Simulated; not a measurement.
# Sn4Pd4Pr4, PBE: a self-consistent calculation at fixed positions

Program: an electronic-structure code (development build), plane waves with its own PAW datasets. The cell is a known structure type with other elements put in, then strained and with its atoms displaced. It was generated, and needn't be a real material.

## Input

Lengths are in Å, energies in eV and positions fractional. Keys for the starting density, mixing and convergence are left out.

```yaml
crystal:
  lattice:
    - [7.430723, 0.019338, 0.020306]
    - [0.012284, 4.694785, -0.013781]
    - [0.022184, -0.023701, 8.056818]
  atoms:
    - { symbol: Sn, position: [0.32928, 0.267018, 0.410683] }
    - { symbol: Sn, position: [0.209169, 0.76052, 0.902253] }
    - { symbol: Sn, position: [0.816325, 0.261936, 0.070108] }
    - { symbol: Sn, position: [0.717296, 0.745854, 0.594004] }
    - { symbol: Pd, position: [0.200036, 0.216962, 0.064214] }
    - { symbol: Pd, position: [0.317812, 0.784098, 0.612929] }
    - { symbol: Pd, position: [0.664477, 0.203628, 0.442496] }
    - { symbol: Pd, position: [0.803816, 0.725576, 0.94061] }
    - { symbol: Pr, position: [0.013457, 0.184111, 0.72634] }
    - { symbol: Pr, position: [0.512157, 0.78743, 0.220178] }
    - { symbol: Pr, position: [0.500479, 0.244195, 0.795901] }
    - { symbol: Pr, position: [0.01627, 0.795899, 0.286318] }
kpoints:
  mp_grid: { grid: [3, 4, 3], shift: [0.5, 0.5, 0.0] }
magnetization:
  spin_polarized: false
scf:
  occupations: { method: fermi_dirac }
  lower_state_search: "off"
hamiltonian:
  pseudopotentials: { kind: paw }
  xc: pbe
basis:
  ecutwfc: 420
```

## Result

- Free energy: -79732.6398 eV per cell, -6644.3867 eV per atom (its zero depends on the PAW datasets)
- Energy extrapolated to zero smearing: -79731.7707 eV per cell
- Valence electrons: 180
- k-points at the start of the run: 18
- Spin: not polarised

Electrons near each atom are the smooth valence density's integral over a sphere (radii in Å: Sn 1.40, Pd 1.40, Pr 1.40). The spheres may overlap, only waves up to 11 Å⁻¹ are summed, and the values aren't ionic charges.

| Atom | Electrons |
|---|---|
| Sn 1 | 12.46 |
| Sn 2 | 12.61 |
| Sn 3 | 12.52 |
| Sn 4 | 12.44 |
| Pd 5 | 17.40 |
| Pd 6 | 17.41 |
| Pd 7 | 17.46 |
| Pd 8 | 17.43 |
| Pr 9 | 10.48 |
| Pr 10 | 10.44 |
| Pr 11 | 10.44 |
| Pr 12 | 10.39 |

Long-wave Fourier components of the smooth valence density, as its integral over the cell times exp(-iG·r), in electrons:

| h k l | d, Å | Re | Im |
|---|---|---|---|
| 0 0 1 | 8.057 | 4.32 | 6.71 |
| 1 0 0 | 7.431 | -5.12 | -1.57 |
| 1 0 1 | 5.477 | 29.5 | -1.27 |
| 1 0 -1 | 5.447 | 24.3 | -1.92 |
| 0 1 0 | 4.695 | 15.3 | 0.61 |
| 0 1 -1 | 4.067 | 11.0 | 1.09 |
| 0 1 1 | 4.046 | -20.9 | -0.59 |
| 0 0 2 | 4.028 | 22.3 | -1.14 |
| 1 1 0 | 3.978 | -1.68 | -1.68 |
| 1 -1 0 | 3.959 | 2.80 | -8.36 |
| 2 0 0 | 3.715 | -37.0 | 1.61 |
| 1 1 -1 | 3.570 | -17.0 | -17.8 |
| 1 -1 1 | 3.565 | 14.2 | -4.34 |
| 1 1 1 | 3.564 | -5.29 | -6.12 |

This state isn't known to be the ground state.
